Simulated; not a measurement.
# KCdF3, PBE: a self-consistent calculation at fixed positions

Program: an electronic-structure code (development build), plane waves with its own PAW datasets. The cell is a known structure type with other elements put in, then strained and with its atoms displaced. It was generated, and needn't be a real material.

## Input

Lengths are in Å, energies in eV and positions fractional. Keys for the starting density, mixing and convergence are left out.

```yaml
crystal:
  lattice:
    - [4.514198, -0.009515, 0.0231]
    - [-0.009515, 4.421583, 0.002594]
    - [0.0231, 0.002594, 4.57022]
  atoms:
    - { symbol: K, position: [0.953156, 0.020852, 0.982831] }
    - { symbol: Cd, position: [0.549495, 0.529824, 0.495936] }
    - { symbol: F, position: [0.014208, 0.555259, 0.416642] }
    - { symbol: F, position: [0.612493, 0.100323, 0.426732] }
    - { symbol: F, position: [0.482554, 0.503007, 0.99715] }
kpoints:
  mp_grid: { grid: [4, 4, 4], shift: [0.0, 0.5, 0.0] }
magnetization:
  spin_polarized: false
scf:
  occupations: { method: fermi_dirac }
  lower_state_search: "off"
hamiltonian:
  pseudopotentials: { kind: paw }
  xc: pbe
basis:
  ecutwfc: 420
```

## Result

- Free energy: -12220.3113 eV per cell, -2444.0623 eV per atom (its zero depends on the PAW datasets)
- Energy extrapolated to zero smearing: -12220.3113 eV per cell
- Valence electrons: 50
- k-points at the start of the run: 32
- Spin: not polarised

Electrons near each atom are the smooth valence density's integral over a sphere (radii in Å: K 1.40, Cd 1.40, F 0.96). The spheres may overlap, only waves up to 11 Å⁻¹ are summed, and the values aren't ionic charges.

| Atom | Electrons |
|---|---|
| K 1 | 7.80 |
| Cd 2 | 18.77 |
| F 3 | 6.68 |
| F 4 | 6.74 |
| F 5 | 6.66 |

Long-wave Fourier components of the smooth valence density, as its integral over the cell times exp(-iG·r), in electrons:

| h k l | d, Å | Re | Im |
|---|---|---|---|
| 0 0 1 | 4.570 | -14.6 | -5.70 |
| 1 0 0 | 4.514 | -14.0 | 9.82 |
| 0 1 0 | 4.422 | -16.7 | 0.69 |
| 1 0 1 | 3.228 | 13.1 | -6.43 |
| 1 0 -1 | 3.195 | 10.3 | -6.10 |
| 0 1 1 | 3.180 | 13.3 | -0.43 |
| 0 1 -1 | 3.176 | 14.1 | -3.28 |
| 1 -1 0 | 3.165 | 13.1 | 0.21 |
| 1 1 0 | 3.152 | 16.6 | 2.70 |
| 1 -1 1 | 2.610 | 4.96 | 9.65 |
| 1 1 1 | 2.604 | 6.70 | 3.84 |
| 1 -1 -1 | 2.595 | 6.37 | -0.24 |
| 1 1 -1 | 2.585 | 0.65 | -2.41 |
| 0 0 2 | 2.285 | 24.1 | 9.04 |

This state isn't known to be the ground state.
